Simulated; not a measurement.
# Ce3Pd3Mg3, PBE: a self-consistent calculation at fixed positions

Program: an electronic-structure code (development build), plane waves with its own PAW datasets. The cell matches entry 1534570 of the Crystallography Open Database, at 1.027 times its volume per atom.

## Input

Lengths are in Å, energies in eV and positions fractional. Keys for the starting density, mixing and convergence are left out.

```yaml
crystal:
  lattice:
    - [3.870368, 6.70367, 0.0]
    - [-3.870368, 6.70367, 0.0]
    - [0.0, 0.0, 4.139926]
  atoms:
    - { symbol: Ce, position: [0.58362, 0.41638, 0.5] }
    - { symbol: Ce, position: [0.41638, 0.0, 0.5] }
    - { symbol: Ce, position: [0.0, 0.58362, 0.5] }
    - { symbol: Pd, position: [0.0, 0.0, 0.5] }
    - { symbol: Mg, position: [0.2375, 0.7625, 0.0] }
    - { symbol: Mg, position: [0.7625, 0.0, 0.0] }
    - { symbol: Mg, position: [0.0, 0.2375, 0.0] }
    - { symbol: Pd, position: [0.3333, 0.3334, 0.0] }
    - { symbol: Pd, position: [0.6667, 0.6666, 0.0] }
kpoints:
  mp_grid: { grid: [3, 3, 4], shift: [0.0, 0.0, 0.5] }
magnetization:
  spin_polarized: false
scf:
  occupations: { method: fermi_dirac }
  lower_state_search: "off"
hamiltonian:
  pseudopotentials: { kind: paw }
  xc: pbe
basis:
  ecutwfc: 420
```

## Result

- Free energy: -46421.9150 eV per cell, -5157.9906 eV per atom (its zero depends on the PAW datasets)
- Energy extrapolated to zero smearing: -46421.5091 eV per cell
- Valence electrons: 120
- k-points at the start of the run: 8
- Spin: not polarised

Electrons near each atom are the smooth valence density's integral over a sphere (radii in Å: Ce 1.40, Pd 1.40, Mg 1.40). The spheres may overlap, only waves up to 11 Å⁻¹ are summed, and the values aren't ionic charges.

| Atom | Electrons |
|---|---|
| Ce 1 | 9.28 |
| Ce 2 | 9.28 |
| Ce 3 | 9.28 |
| Pd 4 | 17.29 |
| Mg 5 | 9.01 |
| Mg 6 | 9.02 |
| Mg 7 | 9.01 |
| Pd 8 | 17.26 |
| Pd 9 | 17.26 |

Long-wave Fourier components of the smooth valence density, as its integral over the cell times exp(-iG·r), in electrons:

| h k l | d, Å | Re | Im |
|---|---|---|---|
| 0 1 0 | 6.704 | 3.51 | 0.00 |
| 1 1 0 | 6.704 | 3.53 | 0.00 |
| 1 0 0 | 6.704 | 3.53 | 0.00 |
| 0 0 1 | 4.140 | 17.6 | 0.00 |
| 1 2 0 | 3.870 | 26.8 | 2.41 |
| 1 -1 0 | 3.870 | 26.8 | 2.41 |
| 2 1 0 | 3.870 | 26.8 | -2.41 |
| 0 1 1 | 3.522 | -13.2 | 0.00 |
| 0 1 -1 | 3.522 | -13.2 | 0.00 |
| 1 0 1 | 3.522 | -13.2 | 0.00 |
| 1 0 -1 | 3.522 | -13.2 | 0.00 |
| 1 1 1 | 3.522 | -13.2 | 0.00 |
| 1 1 -1 | 3.522 | -13.2 | 0.00 |
| 0 2 0 | 3.352 | 3.55 | 0.00 |

This state isn't known to be the ground state.
